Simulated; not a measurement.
# Fe6Ge6Mg, PBE: a self-consistent calculation at fixed positions

Program: an electronic-structure code (development build), plane waves with its own PAW datasets. The cell matches entry 1535623 of the Crystallography Open Database, at 0.987 times its volume per atom.

## Input

Lengths are in Å, energies in eV and positions fractional. Keys for the starting density, mixing and convergence are left out.

```yaml
crystal:
  lattice:
    - [2.522176, 4.368536, 0.0]
    - [-2.522176, 4.368536, 0.0]
    - [0.0, 0.0, 8.00904]
  atoms:
    - { symbol: Fe, position: [0.5, 0.5, 0.2496] }
    - { symbol: Fe, position: [0.5, 0.0, 0.2496] }
    - { symbol: Fe, position: [0.0, 0.5, 0.2496] }
    - { symbol: Fe, position: [0.0, 0.5, 0.7504] }
    - { symbol: Fe, position: [0.5, 0.0, 0.7504] }
    - { symbol: Fe, position: [0.5, 0.5, 0.7504] }
    - { symbol: Ge, position: [0.3333, 0.3334, 0.0] }
    - { symbol: Ge, position: [0.6666, 0.6667, 0.0] }
    - { symbol: Mg, position: [0.0, 0.0, 0.0] }
    - { symbol: Ge, position: [0.0, 0.0, 0.3408] }
    - { symbol: Ge, position: [0.0, 0.0, 0.6592] }
    - { symbol: Ge, position: [0.3333, 0.3334, 0.5] }
    - { symbol: Ge, position: [0.6666, 0.6667, 0.5] }
kpoints:
  mp_grid: { grid: [4, 4, 3], shift: [0.0, 0.0, 0.5] }
magnetization:
  spin_polarized: false
scf:
  occupations: { method: fermi_dirac }
  lower_state_search: "off"
hamiltonian:
  pseudopotentials: { kind: paw }
  xc: pbe
basis:
  ecutwfc: 420
```

## Result

- Free energy: -54577.4714 eV per cell, -4198.2670 eV per atom (its zero depends on the PAW datasets)
- Energy extrapolated to zero smearing: -54577.1033 eV per cell
- Valence electrons: 190
- k-points at the start of the run: 14
- Spin: not polarised

Electrons near each atom are the smooth valence density's integral over a sphere (radii in Å: Fe 1.40, Ge 1.40, Mg 1.40). The spheres may overlap, only waves up to 11 Å⁻¹ are summed, and the values aren't ionic charges.

| Atom | Electrons |
|---|---|
| Fe 1 | 16.17 |
| Fe 2 | 16.17 |
| Fe 3 | 16.17 |
| Fe 4 | 16.17 |
| Fe 5 | 16.17 |
| Fe 6 | 16.17 |
| Ge 7 | 13.33 |
| Ge 8 | 13.33 |
| Mg 9 | 8.93 |
| Ge 10 | 13.10 |
| Ge 11 | 13.10 |
| Ge 12 | 13.29 |
| Ge 13 | 13.29 |

Long-wave Fourier components of the smooth valence density, as its integral over the cell times exp(-iG·r), in electrons:

| h k l | d, Å | Re | Im |
|---|---|---|---|
| 0 0 1 | 8.009 | -4.62 | 0.00 |
| 0 1 0 | 4.369 | -18.9 | 0.01 |
| 1 0 0 | 4.369 | -18.9 | -0.01 |
| 1 1 0 | 4.369 | -18.9 | 0.00 |
| 0 0 2 | 4.005 | -35.8 | 0.00 |
| 0 1 1 | 3.835 | -4.08 | 0.00 |
| 0 1 -1 | 3.835 | -4.08 | 0.00 |
| 1 0 1 | 3.835 | -4.08 | 0.00 |
| 1 0 -1 | 3.835 | -4.08 | 0.00 |
| 1 1 1 | 3.835 | -4.08 | 0.00 |
| 1 1 -1 | 3.835 | -4.08 | 0.00 |
| 0 1 2 | 2.952 | 2.64 | 0.01 |
| 0 1 -2 | 2.952 | 2.64 | 0.01 |
| 1 0 2 | 2.952 | 2.64 | -0.01 |

This state isn't known to be the ground state.
